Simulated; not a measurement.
# Ag2La2Sb4, PBEsol: a self-consistent calculation at fixed positions

Program: an electronic-structure code (development build), plane waves with its own PAW datasets. The cell matches entry 1509437 of the Crystallography Open Database, at 0.999 times its volume per atom.

## Input

Lengths are in Å, energies in eV and positions fractional. Keys for the starting density, mixing and convergence are left out.

```yaml
crystal:
  lattice:
    - [4.35744, 0.0, 0.0]
    - [0.0, 4.35744, 0.0]
    - [0.0, 0.0, 10.78314]
  atoms:
    - { symbol: Ag, position: [0.75, 0.25, 0.0] }
    - { symbol: Ag, position: [0.25, 0.75, 0.0] }
    - { symbol: La, position: [0.25, 0.25, 0.7651] }
    - { symbol: La, position: [0.75, 0.75, 0.2349] }
    - { symbol: Sb, position: [0.25, 0.25, 0.322] }
    - { symbol: Sb, position: [0.75, 0.75, 0.678] }
    - { symbol: Sb, position: [0.75, 0.25, 0.5] }
    - { symbol: Sb, position: [0.25, 0.75, 0.5] }
kpoints:
  mp_grid: { grid: [4, 4, 2], shift: [0.0, 0.0, 0.0] }
magnetization:
  spin_polarized: false
scf:
  occupations: { method: fermi_dirac, width: 0.0214 }
  lower_state_search: "off"
hamiltonian:
  pseudopotentials: { kind: paw }
  xc: pbesol
basis:
  ecutwfc: 420
```

## Result

- Free energy: -52999.4328 eV per cell, -6624.9291 eV per atom (its zero depends on the PAW datasets)
- Energy extrapolated to zero smearing: -52999.4276 eV per cell
- Valence electrons: 120
- k-points at the start of the run: 12
- Spin: not polarised

Electrons near each atom are the smooth valence density's integral over a sphere (radii in Å: Ag 1.40, La 1.40, Sb 1.40). The spheres may overlap, only waves up to 11 Å⁻¹ are summed, and the values aren't ionic charges.

| Atom | Electrons |
|---|---|
| Ag 1 | 17.96 |
| Ag 2 | 17.96 |
| La 3 | 8.24 |
| La 4 | 8.24 |
| Sb 5 | 13.33 |
| Sb 6 | 13.33 |
| Sb 7 | 13.27 |
| Sb 8 | 13.27 |

Long-wave Fourier components of the smooth valence density, as its integral over the cell times exp(-iG·r), in electrons:

| h k l | d, Å | Re | Im |
|---|---|---|---|
| 0 0 1 | 10.783 | -2.35 | 0.00 |
| 0 0 2 | 5.392 | 27.3 | 0.00 |
| 0 1 1 | 4.040 | -7.81 | 0.00 |
| 0 1 -1 | 4.040 | 7.81 | 0.00 |
| 1 0 1 | 4.040 | -7.81 | 0.00 |
| 1 0 -1 | 4.040 | 7.81 | 0.00 |
| 0 0 3 | 3.594 | 25.2 | 0.00 |
| 0 1 2 | 3.389 | 17.0 | 0.00 |
| 0 1 -2 | 3.389 | -17.0 | 0.00 |
| 1 0 2 | 3.389 | 17.0 | 0.00 |
| 1 0 -2 | 3.389 | -17.0 | 0.00 |
| 1 1 0 | 3.081 | 17.4 | 0.00 |
| 1 -1 0 | 3.081 | -17.4 | 0.00 |
| 1 1 1 | 2.963 | 14.3 | 0.00 |

This state isn't known to be the ground state.
